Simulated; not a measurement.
# Ge4Ga2, r2SCAN: a self-consistent calculation at fixed positions

Program: an electronic-structure code (development build), plane waves with its own PAW datasets. The cell is a known structure type with other elements put in, then strained and with its atoms displaced. It was generated, and needn't be a real material.

## Input

Lengths are in Å, energies in eV and positions fractional. Keys for the starting density, mixing and convergence are left out.

```yaml
crystal:
  lattice:
    - [0.011523, 3.927084, -0.008657]
    - [3.810451, 0.011523, 0.025208]
    - [1.868554, 1.983876, -6.572612]
  atoms:
    - { symbol: Ge, position: [0.415638, 0.400434, 0.182015] }
    - { symbol: Ge, position: [0.162487, 0.657076, 0.677159] }
    - { symbol: Ge, position: [0.340091, 0.838669, 0.319117] }
    - { symbol: Ge, position: [0.580873, 0.599972, 0.817053] }
    - { symbol: Ga, position: [0.998827, 0.002431, 0.99151] }
    - { symbol: Ga, position: [0.749627, 0.240585, 0.500072] }
kpoints:
  mp_grid: { grid: [5, 5, 3], shift: [0.5, 0.5, 0.0] }
magnetization:
  spin_polarized: false
scf:
  occupations: { method: fermi_dirac, width: 0.0201 }
  lower_state_search: "off"
hamiltonian:
  pseudopotentials: { kind: paw }
  xc: r2scan
basis:
  ecutwfc: 500
```

## Result

- Free energy: -24785.8924 eV per cell, -4130.9821 eV per atom (its zero depends on the PAW datasets)
- Energy extrapolated to zero smearing: -24785.8902 eV per cell
- Valence electrons: 82
- k-points at the start of the run: 38
- Spin: not polarised

Electrons near each atom are the smooth valence density's integral over a sphere (radii in Å: Ge 1.40, Ga 1.40). The spheres may overlap, only waves up to 11 Å⁻¹ are summed, and the values aren't ionic charges.

| Atom | Electrons |
|---|---|
| Ge 1 | 13.69 |
| Ge 2 | 13.62 |
| Ge 3 | 13.70 |
| Ge 4 | 13.59 |
| Ga 5 | 11.96 |
| Ga 6 | 11.97 |

Long-wave Fourier components of the smooth valence density, as its integral over the cell times exp(-iG·r), in electrons:

| h k l | d, Å | Re | Im |
|---|---|---|---|
| 0 0 1 | 6.580 | -0.52 | 0.56 |
| 1 0 1 | 3.768 | -7.49 | 8.53 |
| 1 0 0 | 3.758 | -8.85 | -8.39 |
| 0 1 0 | 3.673 | -7.03 | 7.95 |
| 0 1 1 | 3.647 | -8.72 | -7.87 |
| 0 0 2 | 3.290 | -7.30 | 0.62 |
| 1 0 2 | 2.933 | 12.7 | 12.4 |
| 1 0 -1 | 2.920 | 10.7 | -11.5 |
| 0 1 -1 | 2.896 | 12.2 | 10.6 |
| 0 1 2 | 2.858 | 11.2 | -10.0 |
| 1 1 1 | 2.743 | 0.00 | -0.22 |
| 1 -1 0 | 2.726 | -0.10 | 1.30 |
| 1 1 0 | 2.537 | 31.1 | 0.55 |
| 1 -1 1 | 2.530 | 29.1 | 0.16 |

This state isn't known to be the ground state.
